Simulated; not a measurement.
# BaF6Cr, r2SCAN: a self-consistent calculation at fixed positions

Program: an electronic-structure code (development build), plane waves with its own PAW datasets. The cell is strained, with displaced atoms. It was generated, and needn't be a real material.

## Input

Lengths are in Å, energies in eV and positions fractional. Keys for the starting density, mixing and convergence are left out.

```yaml
crystal:
  lattice:
    - [3.569706, 2.225278, 2.429699]
    - [-3.616662, 2.159489, 2.560518]
    - [-0.080453, -4.301433, 2.421009]
  atoms:
    - { symbol: Ba, position: [0.496437, 0.498626, 0.494463] }
    - { symbol: F, position: [0.248526, 0.902027, 0.259573] }
    - { symbol: F, position: [0.273035, 0.2534, 0.905993] }
    - { symbol: F, position: [0.909135, 0.262012, 0.264524] }
    - { symbol: F, position: [0.731913, 0.102478, 0.731774] }
    - { symbol: F, position: [0.093423, 0.738505, 0.739057] }
    - { symbol: F, position: [0.753375, 0.743188, 0.102787] }
    - { symbol: Cr, position: [0.00941, 0.996458, 0.999585] }
kpoints:
  mp_grid: { grid: [4, 4, 4], shift: [0.0, 0.0, 0.5] }
magnetization:
  spin_polarized: true
scf:
  occupations: { method: fermi_dirac }
hamiltonian:
  pseudopotentials: { kind: paw }
  xc: r2scan
basis:
  ecutwfc: 500
```

## Result

- Free energy: -14215.1391 eV per cell, -1776.8924 eV per atom (its zero depends on the PAW datasets)
- Energy extrapolated to zero smearing: -14215.1288 eV per cell
- Valence electrons: 66
- k-points at the start of the run: 32
- Spin: collinear
- Total spin moment of the cell: about 2.0 μB

Electrons near each atom are the smooth valence density's integral over a sphere (radii in Å: Ba 1.40, F 0.96, Cr 1.40). The spheres may overlap, only waves up to 11 Å⁻¹ are summed, and the values aren't ionic charges. The spin moments are the program's own, from other spheres that don't overlap.

| Atom | Electrons | Spin moment, μB |
|---|---|---|
| Ba 1 | 7.28 | 0.00 |
| F 2 | 6.79 | 0.00 |
| F 3 | 6.73 | 0.02 |
| F 4 | 6.73 | 0.00 |
| F 5 | 6.73 | -0.01 |
| F 6 | 6.74 | 0.01 |
| F 7 | 6.73 | 0.02 |
| Cr 8 | 15.10 | 1.55 |

Long-wave Fourier components of the smooth valence density, as its integral over the cell times exp(-iG·r), in electrons:

| h k l | d, Å | Re | Im |
|---|---|---|---|
| 0 1 0 | 4.872 | 14.2 | 0.00 |
| 0 0 1 | 4.827 | 13.6 | -0.48 |
| 1 0 0 | 4.767 | 14.5 | -0.80 |
| 1 0 -1 | 3.738 | 11.9 | 0.14 |
| 0 1 -1 | 3.677 | 11.6 | 0.21 |
| 1 -1 0 | 3.591 | 11.6 | -2.34 |
| 1 1 0 | 3.249 | 13.7 | 0.85 |
| 0 1 1 | 3.225 | 14.2 | 0.55 |
| 1 0 1 | 3.127 | 13.2 | -2.08 |
| 1 1 -1 | 2.998 | 15.0 | 0.20 |
| 1 -1 -1 | 2.934 | 15.1 | -0.87 |
| 1 -1 1 | 2.831 | 15.8 | -2.90 |
| 1 1 1 | 2.469 | -20.1 | -0.03 |
| 0 2 0 | 2.436 | -6.23 | 0.13 |

This state isn't known to be the ground state.
